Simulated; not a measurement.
# S8ScMo6, a composed functional: a self-consistent calculation at fixed positions

Program: an electronic-structure code (development build), plane waves with its own PAW datasets. The cell is a known structure type with other elements put in, then strained and with its atoms displaced. It was generated, and needn't be a real material.

## Input

Lengths are in Å, energies in eV and positions fractional. Keys for the starting density, mixing and convergence are left out.

```yaml
crystal:
  lattice:
    - [6.604005, -5.4e-05, 0.003047]
    - [0.123156, 6.604001, 0.001673]
    - [0.126255, 0.122568, 6.601197]
  atoms:
    - { symbol: S, position: [0.260295, 0.266338, 0.25379] }
    - { symbol: S, position: [0.747061, 0.728739, 0.762421] }
    - { symbol: Sc, position: [0.981288, 0.022726, 0.001276] }
    - { symbol: S, position: [0.383772, 0.135298, 0.735648] }
    - { symbol: S, position: [0.749208, 0.370702, 0.112338] }
    - { symbol: S, position: [0.128809, 0.744676, 0.365873] }
    - { symbol: S, position: [0.623594, 0.863127, 0.26163] }
    - { symbol: S, position: [0.265928, 0.599159, 0.857633] }
    - { symbol: S, position: [0.883983, 0.244738, 0.598824] }
    - { symbol: Mo, position: [0.218213, 0.44122, 0.569902] }
    - { symbol: Mo, position: [0.56218, 0.231345, 0.448562] }
    - { symbol: Mo, position: [0.407716, 0.565482, 0.237641] }
    - { symbol: Mo, position: [0.769731, 0.565038, 0.430753] }
    - { symbol: Mo, position: [0.429674, 0.777011, 0.600722] }
    - { symbol: Mo, position: [0.575613, 0.441797, 0.728698] }
kpoints:
  mp_grid: { grid: [3, 3, 3], shift: [0.5, 0.5, 0.5] }
magnetization:
  spin_polarized: false
scf:
  occupations: { method: fermi_dirac }
  lower_state_search: "off"
hamiltonian:
  pseudopotentials: { kind: paw }
  xc: { exchange: b88, correlation: vwn5 }
basis:
  ecutwfc: 420
```

## Result

- Free energy: -39661.0252 eV per cell, -2644.0683 eV per atom (its zero depends on the PAW datasets)
- Energy extrapolated to zero smearing: -39660.9219 eV per cell
- Valence electrons: 143
- k-points at the start of the run: 14
- Spin: not polarised

Electrons near each atom are the smooth valence density's integral over a sphere (radii in Å: S 1.32, Sc 1.40, Mo 1.40). The spheres may overlap, only waves up to 11 Å⁻¹ are summed, and the values aren't ionic charges.

| Atom | Electrons |
|---|---|
| S 1 | 5.70 |
| S 2 | 5.67 |
| Sc 3 | 9.13 |
| S 4 | 5.67 |
| S 5 | 5.41 |
| S 6 | 5.58 |
| S 7 | 5.50 |
| S 8 | 5.79 |
| S 9 | 5.58 |
| Mo 10 | 13.19 |
| Mo 11 | 13.23 |
| Mo 12 | 13.06 |
| Mo 13 | 13.02 |
| Mo 14 | 13.02 |
| Mo 15 | 13.49 |

Long-wave Fourier components of the smooth valence density, as its integral over the cell times exp(-iG·r), in electrons:

| h k l | d, Å | Re | Im |
|---|---|---|---|
| 0 1 0 | 6.603 | -34.6 | -1.18 |
| 1 0 0 | 6.602 | -31.3 | -0.46 |
| 0 0 1 | 6.601 | -35.9 | 3.00 |
| 1 0 1 | 4.713 | 20.3 | -3.04 |
| 0 1 1 | 4.713 | 20.7 | 0.76 |
| 1 1 0 | 4.712 | 19.0 | 0.70 |
| 1 -1 0 | 4.626 | 12.2 | 3.66 |
| 0 1 -1 | 4.625 | 17.7 | 1.56 |
| 1 0 -1 | 4.624 | 16.9 | 3.85 |
| 1 1 1 | 3.885 | 15.5 | -0.65 |
| 1 -1 1 | 3.789 | 12.0 | 3.93 |
| 1 -1 -1 | 3.788 | 11.7 | 4.74 |
| 1 1 -1 | 3.787 | 6.88 | -1.22 |
| 0 2 0 | 3.301 | 2.16 | -2.53 |

This state isn't known to be the ground state.
